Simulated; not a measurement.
# Ti4O12Ca4, PBE +U: a self-consistent calculation at fixed positions

Program: an electronic-structure code (development build), plane waves with its own PAW datasets. The cell is a crystal's, with a point defect. It was generated, and needn't be a real material.

## Input

Lengths are in Å, energies in eV and positions fractional. Keys for the starting density, mixing and convergence are left out.

```yaml
crystal:
  lattice:
    - [3.83453796, 3.83453796, 0.0]
    - [-3.83453796, 3.83453796, 0.0]
    - [0.0, 0.0, 7.66907593]
  atoms:
    - { symbol: Ti, position: [0.0, 0.0, 0.0], spin: 1.0 }
    - { symbol: Ti, position: [0.0, 0.0, 0.5] }
    - { symbol: Ti, position: [0.5, 0.5, 0.0] }
    - { symbol: Ti, position: [0.5, 0.5, 0.5] }
    - { symbol: O, position: [0.267621788, 0.732378212, 0.0] }
    - { symbol: O, position: [0.25, 0.75, 0.5] }
    - { symbol: O, position: [0.732378212, 0.267621788, 0.0] }
    - { symbol: O, position: [0.75, 0.25, 0.5] }
    - { symbol: O, position: [0.267621788, 0.267621788, 0.0] }
    - { symbol: O, position: [0.25, 0.25, 0.5] }
    - { symbol: O, position: [0.732378212, 0.732378212, 0.0] }
    - { symbol: O, position: [0.75, 0.75, 0.5] }
    - { symbol: O, position: [0.0, 0.0, 0.267621788] }
    - { symbol: O, position: [0.0, 0.0, 0.732378212] }
    - { symbol: O, position: [0.5, 0.5, 0.25] }
    - { symbol: O, position: [0.5, 0.5, 0.75] }
    - { symbol: Ca, position: [0.5, 0.0, 0.25] }
    - { symbol: Ca, position: [0.5, 0.0, 0.75] }
    - { symbol: Ca, position: [0.0, 0.5, 0.25] }
    - { symbol: Ca, position: [0.0, 0.5, 0.75] }
kpoints:
  mp_grid: { grid: [4, 4, 3], shift: [0.5, 0.5, 0.0] }
magnetization:
  spin_polarized: true
scf:
  occupations: { method: gaussian, width: 0.0111 }
hamiltonian:
  pseudopotentials: { kind: paw }
  xc: pbe
  hubbard:
    projectors: all-electron-ortho-atomic
    sites: [{ species: Ti, l: d, u_eff: 4.45 }]
basis:
  ecutwfc: 420
total_charge: -1
```

## Result

- Free energy: -24077.5752 eV per cell, -1203.8788 eV per atom (its zero depends on the PAW datasets)
- Energy extrapolated to zero smearing: -24077.5752 eV per cell
- Valence electrons: 161
- k-points at the start of the run: 24 (the crystal's symmetry wasn't imposed)
- Spin: collinear
- Total spin moment of the cell: about 1.0 μB

Electrons near each atom are the smooth valence density's integral over a sphere (radii in Å: Ti 1.40, O 0.95, Ca 1.40). The spheres may overlap, only waves up to 11 Å⁻¹ are summed, and the values aren't ionic charges. The spin moments are the program's own, from other spheres that don't overlap.

| Atom | Electrons | Spin moment, μB |
|---|---|---|
| Ti 1 | 11.46 | 0.69 |
| Ti 2 | 12.99 | 0.02 |
| Ti 3 | 13.61 | 0.01 |
| Ti 4 | 12.37 | 0.01 |
| O 5 | 5.83 | -0.01 |
| O 6 | 5.81 | 0.00 |
| O 7 | 5.83 | -0.01 |
| O 8 | 5.81 | 0.00 |
| O 9 | 5.83 | -0.01 |
| O 10 | 5.81 | 0.00 |
| O 11 | 5.83 | -0.01 |
| O 12 | 5.81 | 0.00 |
| O 13 | 5.83 | 0.00 |
| O 14 | 5.83 | 0.00 |
| O 15 | 5.81 | 0.00 |
| O 16 | 5.81 | 0.00 |
| Ca 17 | 8.41 | 0.00 |
| Ca 18 | 8.41 | 0.00 |
| Ca 19 | 8.40 | 0.00 |
| Ca 20 | 8.40 | 0.00 |

Long-wave Fourier components of the smooth valence density, as its integral over the cell times exp(-iG·r), in electrons:

| h k l | d, Å | Re | Im |
|---|---|---|---|
| 0 0 1 | 7.669 | -1.22 | 0.00 |
| 0 1 0 | 5.423 | -2.47 | 0.00 |
| 1 0 0 | 5.423 | -2.44 | 0.00 |
| 0 1 1 | 4.428 | -3.56 | 0.00 |
| 0 1 -1 | 4.428 | -3.56 | 0.00 |
| 1 0 1 | 4.428 | -3.52 | 0.00 |
| 1 0 -1 | 4.428 | -3.52 | 0.00 |
| 0 0 2 | 3.834 | 27.8 | 0.00 |
| 1 -1 0 | 3.834 | 27.8 | 0.00 |
| 1 1 0 | 3.834 | 27.8 | 0.00 |
| 1 1 1 | 3.430 | -0.74 | 0.00 |
| 1 1 -1 | 3.430 | -0.74 | 0.00 |
| 1 -1 1 | 3.430 | -0.74 | 0.00 |
| 1 -1 -1 | 3.430 | -0.74 | 0.00 |

This state isn't known to be the ground state.
